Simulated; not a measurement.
# HfNi2Sn, r2SCAN +U: a self-consistent calculation at fixed positions

Program: an electronic-structure code (development build), plane waves with its own PAW datasets. The cell is strained, with displaced atoms. It was generated, and needn't be a real material.

## Input

Lengths are in Å, energies in eV and positions fractional. Keys for the starting density, mixing and convergence are left out.

```yaml
crystal:
  lattice:
    - [0.012959, 3.010773, 3.076865]
    - [3.010372, 0.032427, 3.057397]
    - [3.052393, 3.033326, -0.009593]
  atoms:
    - { symbol: Hf, position: [0.5096, 0.488965, 0.492904] }
    - { symbol: Ni, position: [0.235208, 0.229157, 0.273764] }
    - { symbol: Ni, position: [0.765024, 0.755157, 0.745046] }
    - { symbol: Sn, position: [0.007097, 0.964177, 0.012456] }
kpoints:
  mp_grid: { grid: [5, 5, 5], shift: [0.5, 0.0, 0.5] }
magnetization:
  spin_polarized: false
scf:
  occupations: { method: fermi_dirac }
  lower_state_search: "off"
hamiltonian:
  pseudopotentials: { kind: paw }
  xc: r2scan
  hubbard:
    projectors: all-electron-ortho-atomic
    sites: [{ species: Ni, l: d, u_eff: 5.7 }]
basis:
  ecutwfc: 500
```

## Result

- Free energy: -33458.8936 eV per cell, -8364.7234 eV per atom (its zero depends on the PAW datasets)
- Energy extrapolated to zero smearing: -33458.8668 eV per cell
- Valence electrons: 76
- k-points at the start of the run: 63
- Spin: not polarised

Electrons near each atom are the smooth valence density's integral over a sphere (radii in Å: Hf 1.40, Ni 1.38, Sn 1.40). The spheres may overlap, only waves up to 11 Å⁻¹ are summed, and the values aren't ionic charges.

| Atom | Electrons |
|---|---|
| Hf 1 | 24.24 |
| Ni 2 | 18.18 |
| Ni 3 | 18.18 |
| Sn 4 | 12.72 |

Eigenvalues of the Hubbard occupation matrices (for one spin):

- Ni 2 3d: 0.90 0.90 0.90 0.93 0.93
- Ni 3 3d: 0.90 0.90 0.90 0.93 0.93

Long-wave Fourier components of the smooth valence density, as the integral over the cell of the density times exp(-iG·r), in electrons:

| h k l | d, Å | Re | Im |
|---|---|---|---|
| 0 0 1 | 3.532 | -12.5 | -1.43 |
| 1 1 1 | 3.517 | -12.4 | -0.05 |
| 1 0 0 | 3.496 | -7.03 | 0.74 |
| 0 1 0 | 3.467 | -7.58 | 0.86 |
| 1 1 0 | 3.072 | -1.56 | 0.33 |
| 0 1 1 | 3.024 | -2.18 | 3.48 |
| 1 0 1 | 3.005 | -2.04 | 0.38 |
| 1 0 -1 | 2.166 | 41.1 | 0.11 |
| 2 1 1 | 2.152 | 40.9 | -0.01 |
| 1 1 2 | 2.152 | 41.2 | -0.14 |
| 1 2 1 | 2.145 | 40.4 | 4.28 |
| 0 1 -1 | 2.145 | 40.4 | 4.41 |
| 1 -1 0 | 2.113 | 40.2 | -4.25 |
| 1 1 -1 | 1.852 | -1.33 | 2.14 |

This state isn't known to be the ground state. Spin polarisation was switched off, and a magnetic state may lie much lower.
